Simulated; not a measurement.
# O2V4, a composed functional: a self-consistent calculation at fixed positions

Program: an electronic-structure code (development build), plane waves with its own PAW datasets. The cell is a known structure type with other elements put in, at an estimated volume. It was generated, and needn't be a real material.

## Input

Lengths are in Å, energies in eV and positions fractional. Keys for the starting density, mixing and convergence are left out.

```yaml
crystal:
  lattice:
    - [4.358529, 0.0, 0.0]
    - [0.0, 4.358529, 0.0]
    - [0.0, 0.0, 4.358529]
  atoms:
    - { symbol: O, position: [0.0, 0.0, 0.0] }
    - { symbol: O, position: [0.5, 0.5, 0.5] }
    - { symbol: V, position: [0.25, 0.25, 0.25], spin: 2.0 }
    - { symbol: V, position: [0.25, 0.75, 0.75], spin: 2.0 }
    - { symbol: V, position: [0.75, 0.75, 0.25], spin: 2.0 }
    - { symbol: V, position: [0.75, 0.25, 0.75], spin: 2.0 }
kpoints:
  mp_grid: { grid: [4, 4, 4], shift: [0, 0, 0] }
magnetization:
  spin_polarized: true
scf:
  occupations: { method: cold, width: 0.0685 }
hamiltonian:
  pseudopotentials: { kind: paw }
  xc:
    exchange: pbe
    correlation: pbe
    exx: { coeff: 0.168, omega: 0.296 }
basis:
  ecutwfc: 420
```

## Result

- Free energy: -12781.7791 eV per cell, -2130.2965 eV per atom (its zero depends on the PAW datasets)
- Energy extrapolated to zero smearing: -12781.7802 eV per cell
- Valence electrons: 64
- k-points at the start of the run: 10
- Spin: collinear
- Total spin moment of the cell: about -0.7 μB

Electrons near each atom are the smooth valence density's integral over a sphere (radii in Å: O 0.95, V 1.40). The spheres may overlap, only waves up to 11 Å⁻¹ are summed, and the values aren't ionic charges. The spin moments are the program's own, from other spheres that don't overlap.

| Atom | Electrons | Spin moment, μB |
|---|---|---|
| O 1 | 5.93 | 0.01 |
| O 2 | 5.93 | 0.01 |
| V 3 | 12.51 | 1.34 |
| V 4 | 12.52 | -1.53 |
| V 5 | 12.51 | 1.34 |
| V 6 | 12.52 | -1.53 |

Long-wave Fourier components of the smooth valence density, as its integral over the cell times exp(-iG·r), in electrons:

| h k l | d, Å | Re | Im |
|---|---|---|---|
| 0 0 1 | 4.359 | 0.00 | 0.05 |
| 0 1 1 | 3.082 | 8.81 | 0.00 |
| 0 1 -1 | 3.082 | 8.81 | 0.00 |
| 1 0 1 | 3.082 | 8.81 | 0.00 |
| 1 0 -1 | 3.082 | 8.81 | 0.00 |
| 1 1 0 | 3.082 | 8.86 | 0.00 |
| 1 -1 0 | 3.082 | 8.88 | 0.00 |
| 1 1 1 | 2.516 | 0.00 | 28.9 |
| 1 1 -1 | 2.516 | 0.00 | -28.9 |
| 1 -1 1 | 2.516 | 0.00 | -28.9 |
| 1 -1 -1 | 2.516 | 0.00 | 28.9 |
| 0 0 2 | 2.179 | -18.2 | 0.00 |
| 0 2 0 | 2.179 | -18.4 | 0.00 |
| 2 0 0 | 2.179 | -18.4 | 0.00 |

This state isn't known to be the ground state.
